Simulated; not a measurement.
# As2Au2Na4, r2SCAN: a self-consistent calculation at fixed positions

Program: an electronic-structure code (development build), plane waves with its own PAW datasets. The cell is a known structure type with other elements put in, at an estimated volume. It was generated, and needn't be a real material.

## Input

Lengths are in Å, energies in eV and positions fractional. Keys for the starting density, mixing and convergence are left out.

```yaml
crystal:
  lattice:
    - [4.586257, 3.737609, 0.0]
    - [4.586257, -3.737609, 0.0]
    - [0.0, 0.0, -5.773968]
  atoms:
    - { symbol: As, position: [0.2076, 0.7924, 0.75] }
    - { symbol: As, position: [0.7924, 0.2076, 0.25] }
    - { symbol: Au, position: [0.5, 0.5, 0.0] }
    - { symbol: Au, position: [0.5, 0.5, 0.5] }
    - { symbol: Na, position: [0.6614, 0.9836, 0.75] }
    - { symbol: Na, position: [0.3386, 0.0164, 0.25] }
    - { symbol: Na, position: [0.9836, 0.6614, 0.25] }
    - { symbol: Na, position: [0.0164, 0.3386, 0.75] }
kpoints:
  mp_grid: { grid: [3, 3, 3], shift: [0.5, 0.5, 0.5] }
magnetization:
  spin_polarized: false
scf:
  occupations: { method: fermi_dirac, width: 0.0628 }
  lower_state_search: "off"
hamiltonian:
  pseudopotentials: { kind: paw }
  xc: r2scan
basis:
  ecutwfc: 500
```

## Result

- Free energy: -42015.1306 eV per cell, -5251.8913 eV per atom (its zero depends on the PAW datasets)
- Energy extrapolated to zero smearing: -42015.1306 eV per cell
- Valence electrons: 104
- k-points at the start of the run: 8
- Spin: not polarised

Electrons near each atom are the smooth valence density's integral over a sphere (radii in Å: As 1.40, Au 1.40, Na 1.40). The spheres may overlap, only waves up to 11 Å⁻¹ are summed, and the values aren't ionic charges.

| Atom | Electrons |
|---|---|
| As 1 | 14.02 |
| As 2 | 14.02 |
| Au 3 | 17.84 |
| Au 4 | 17.84 |
| Na 5 | 8.21 |
| Na 6 | 8.21 |
| Na 7 | 8.21 |
| Na 8 | 8.21 |

Long-wave Fourier components of the smooth valence density, as its integral over the cell times exp(-iG·r), in electrons:

| h k l | d, Å | Re | Im |
|---|---|---|---|
| 0 1 0 | 5.795 | -18.6 | 0.00 |
| 1 0 0 | 5.795 | -18.6 | 0.00 |
| 1 1 0 | 4.586 | 37.0 | 0.00 |
| 0 1 1 | 4.090 | -12.1 | 0.00 |
| 0 1 -1 | 4.090 | 12.1 | 0.00 |
| 1 0 1 | 4.090 | 12.1 | 0.00 |
| 1 0 -1 | 4.090 | -12.1 | 0.00 |
| 1 -1 0 | 3.738 | -4.88 | 0.00 |
| 1 -1 1 | 3.138 | -13.6 | 0.00 |
| 1 -1 -1 | 3.138 | 13.6 | 0.00 |
| 0 2 0 | 2.897 | 12.9 | 0.00 |
| 2 0 0 | 2.897 | 12.9 | 0.00 |
| 0 0 2 | 2.887 | -23.1 | 0.00 |
| 1 2 0 | 2.830 | -30.6 | 0.00 |

This state isn't known to be the ground state.
